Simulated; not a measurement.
# Ga4H4Sn4Ba4, RPBE: a self-consistent calculation at fixed positions

Program: an electronic-structure code (development build), plane waves with its own PAW datasets. The cell is a slab in vacuum. It was generated, and needn't be a real material.

## Input

Lengths are in Å, energies in eV and positions fractional. Keys for the starting density, mixing and convergence are left out.

```yaml
crystal:
  lattice:
    - [4.614204, 0.0, 0.0]
    - [-0.015064, 5.475023, 0.0]
    - [0.0, 0.0, 31.42465807]
  atoms:
    - { symbol: Ga, position: [0.447817, 0.425109, 0.31628324] }
    - { symbol: Ga, position: [0.003593, 0.344452, 0.44168391] }
    - { symbol: Ga, position: [0.514394, 0.362844, 0.56745756] }
    - { symbol: Ga, position: [0.036091, 0.347734, 0.68370301] }
    - { symbol: H, position: [0.42356, 0.110378, 0.31300376] }
    - { symbol: H, position: [0.991752, 0.047307, 0.44047903] }
    - { symbol: H, position: [0.513243, 0.056775, 0.56715075] }
    - { symbol: H, position: [0.034946, 0.029487, 0.68520954] }
    - { symbol: Sn, position: [0.936125, 0.50408, 0.35791789] }
    - { symbol: Sn, position: [0.461653, 0.534129, 0.47767829] }
    - { symbol: Sn, position: [0.025089, 0.508156, 0.60481668] }
    - { symbol: Sn, position: [0.592104, 0.50873, 0.72951178] }
    - { symbol: Ba, position: [0.890915, 0.995539, 0.27048823] }
    - { symbol: Ba, position: [0.472589, 0.997028, 0.3946187] }
    - { symbol: Ba, position: [0.990809, 0.938139, 0.52255633] }
    - { symbol: Ba, position: [0.528492, 0.948821, 0.64701337] }
kpoints:
  mp_grid: { grid: [4, 4, 1], shift: [0.0, 0.5, 0.0] }
magnetization:
  spin_polarized: false
scf:
  occupations: { method: fermi_dirac }
  lower_state_search: "off"
hamiltonian:
  pseudopotentials: { kind: paw }
  xc: rpbe
efield:
  axis: 3
  dipole_correction: true
basis:
  ecutwfc: 420
```

## Result

- Free energy: -63190.2145 eV per cell, -3949.3884 eV per atom (its zero depends on the PAW datasets)
- Energy extrapolated to zero smearing: -63190.1356 eV per cell
- Valence electrons: 152
- k-points at the start of the run: 8
- Spin: not polarised

Electrons near each atom are the smooth valence density's integral over a sphere (radii in Å: Ga 1.40, H 0.66, Sn 1.40, Ba 1.40). The spheres may overlap, only waves up to 11 Å⁻¹ are summed, and the values aren't ionic charges.

| Atom | Electrons |
|---|---|
| Ga 1 | 12.03 |
| Ga 2 | 12.15 |
| Ga 3 | 12.07 |
| Ga 4 | 12.08 |
| H 5 | 0.67 |
| H 6 | 0.69 |
| H 7 | 0.68 |
| H 8 | 0.66 |
| Sn 9 | 12.32 |
| Sn 10 | 12.28 |
| Sn 11 | 12.37 |
| Sn 12 | 12.11 |
| Ba 13 | 7.32 |
| Ba 14 | 7.37 |
| Ba 15 | 7.36 |
| Ba 16 | 7.37 |

Long-wave Fourier components of the smooth valence density, as the integral over the cell of the density times exp(-iG·r), in electrons:

| h k l | d, Å | Re | Im |
|---|---|---|---|
| 0 0 1 | 31.425 | -97.1 | 3.68 |
| 0 0 2 | 15.712 | 0.89 | -0.75 |
| 0 0 3 | 10.475 | 32.8 | -3.55 |
| 0 0 4 | 7.856 | -3.77 | 1.17 |
| 0 0 5 | 6.285 | -16.0 | 3.04 |
| 0 1 0 | 5.475 | -47.2 | -24.9 |
| 0 1 1 | 5.394 | 31.4 | 6.57 |
| 0 1 -1 | 5.394 | 28.7 | 26.0 |
| 0 0 6 | 5.237 | 0.73 | 2.16 |
| 0 1 2 | 5.170 | 0.40 | -0.83 |
| 0 1 -2 | 5.170 | 1.81 | 2.11 |
| 0 1 3 | 4.852 | -14.7 | 2.32 |
| 0 1 -3 | 4.852 | -11.2 | -20.2 |
| 1 0 0 | 4.614 | 0.28 | 4.17 |

This state isn't known to be the ground state.
